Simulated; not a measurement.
# ScZn, PBE: a self-consistent calculation at fixed positions

Program: an electronic-structure code (development build), plane waves with its own PAW datasets. The cell is a known structure type with other elements put in, then strained and with its atoms displaced. It was generated, and needn't be a real material.

## Input

Lengths are in Å, energies in eV and positions fractional. Keys for the starting density, mixing and convergence are left out.

```yaml
crystal:
  lattice:
    - [-0.019235, 2.411629, 2.454434]
    - [2.446618, -0.023013, 2.458212]
    - [2.457826, 2.426615, -0.034221]
  atoms:
    - { symbol: Sc, position: [0.996826, 0.000403, 0.016182] }
    - { symbol: Zn, position: [0.503903, 0.502956, 0.509929] }
kpoints:
  mp_grid: { grid: [6, 6, 6], shift: [0.0, 0.0, 0.5] }
magnetization:
  spin_polarized: false
scf:
  occupations: { method: fermi_dirac }
  lower_state_search: "off"
hamiltonian:
  pseudopotentials: { kind: paw }
  xc: pbe
basis:
  ecutwfc: 420
```

## Result

- Free energy: -5453.4714 eV per cell, -2726.7357 eV per atom (its zero depends on the PAW datasets)
- Energy extrapolated to zero smearing: -5453.4427 eV per cell
- Valence electrons: 23
- k-points at the start of the run: 108
- Spin: not polarised

Electrons near each atom are the smooth valence density's integral over a sphere (radii in Å: Sc 1.40, Zn 1.40). The spheres may overlap, only waves up to 11 Å⁻¹ are summed, and the values aren't ionic charges.

| Atom | Electrons |
|---|---|
| Sc 1 | 10.09 |
| Zn 2 | 11.81 |

Long-wave Fourier components of the smooth valence density, as its integral over the cell times exp(-iG·r), in electrons:

| h k l | d, Å | Re | Im |
|---|---|---|---|
| 0 0 1 | 2.858 | -2.11 | -0.11 |
| 0 1 0 | 2.841 | -2.09 | 0.14 |
| 1 0 0 | 2.835 | -2.10 | 0.32 |
| 1 1 1 | 2.805 | -2.08 | 0.35 |
| 1 1 0 | 2.473 | 12.7 | -0.23 |
| 0 1 1 | 2.462 | 12.6 | -1.14 |
| 1 0 1 | 2.430 | 12.4 | -1.06 |
| 1 0 -1 | 1.756 | 8.96 | 0.62 |
| 0 1 -1 | 1.747 | 8.92 | 0.58 |
| 1 2 1 | 1.734 | 8.80 | -0.97 |
| 1 -1 0 | 1.732 | 8.84 | 0.04 |
| 1 1 2 | 1.727 | 8.68 | -1.53 |
| 2 1 1 | 1.720 | 8.71 | -0.92 |
| 1 1 -1 | 1.499 | -2.36 | 0.20 |

This state isn't known to be the ground state.
